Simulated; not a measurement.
# LaFeGe3, a composed functional: a self-consistent calculation at fixed positions

Program: an electronic-structure code (development build), plane waves with its own PAW datasets. The cell is strained, with displaced atoms. It was generated, and needn't be a real material.

## Input

Lengths are in Å, energies in eV and positions fractional. Keys for the starting density, mixing and convergence are left out.

```yaml
crystal:
  lattice:
    - [0.056139, 4.364889, -0.019818]
    - [4.377238, 0.056139, -0.02017]
    - [2.239724, 2.233148, -4.943797]
  atoms:
    - { symbol: La, position: [0.034529, 0.006029, 0.972532] }
    - { symbol: Fe, position: [0.665229, 0.658206, 0.657608] }
    - { symbol: Ge, position: [0.393856, 0.42883, 0.153945] }
    - { symbol: Ge, position: [0.800304, 0.334211, 0.429038] }
    - { symbol: Ge, position: [0.184502, 0.710773, 0.515785] }
kpoints:
  mp_grid: { grid: [5, 5, 4], shift: [0.0, 0.5, 0.5] }
magnetization:
  spin_polarized: false
scf:
  occupations: { method: fermi_dirac }
  lower_state_search: "off"
hamiltonian:
  pseudopotentials: { kind: paw }
  xc: { exchange: r2scan, correlation: pbe }
basis:
  ecutwfc: 500
```

## Result

- Free energy: -23656.9835 eV per cell, -4731.3967 eV per atom (its zero depends on the PAW datasets)
- Energy extrapolated to zero smearing: -23656.9358 eV per cell
- Valence electrons: 69
- k-points at the start of the run: 50
- Spin: not polarised

Electrons near each atom are the smooth valence density's integral over a sphere (radii in Å: La 1.40, Fe 1.40, Ge 1.40). The spheres may overlap, only waves up to 11 Å⁻¹ are summed, and the values aren't ionic charges.

| Atom | Electrons |
|---|---|
| La 1 | 8.23 |
| Fe 2 | 16.25 |
| Ge 3 | 13.15 |
| Ge 4 | 13.28 |
| Ge 5 | 13.37 |

Long-wave Fourier components of the smooth valence density, as its integral over the cell times exp(-iG·r), in electrons:

| h k l | d, Å | Re | Im |
|---|---|---|---|
| 0 0 1 | 4.923 | -16.5 | -0.81 |
| 0 1 1 | 4.013 | -6.55 | -5.73 |
| 1 0 1 | 4.003 | -12.6 | -9.34 |
| 0 1 0 | 3.986 | -19.7 | 7.26 |
| 1 0 0 | 3.976 | -1.80 | 3.65 |
| 1 1 1 | 3.130 | 8.19 | 1.11 |
| 1 -1 0 | 3.051 | 5.90 | -2.85 |
| 1 1 2 | 2.657 | 19.4 | 6.21 |
| 0 1 2 | 2.637 | 15.4 | 12.3 |
| 1 0 2 | 2.635 | 7.84 | 8.99 |
| 1 1 0 | 2.626 | 15.1 | -3.37 |
| 0 1 -1 | 2.614 | 22.4 | -12.8 |
| 1 0 -1 | 2.612 | 3.37 | -9.28 |
| 1 -1 -1 | 2.594 | 17.1 | -0.94 |

This state isn't known to be the ground state.
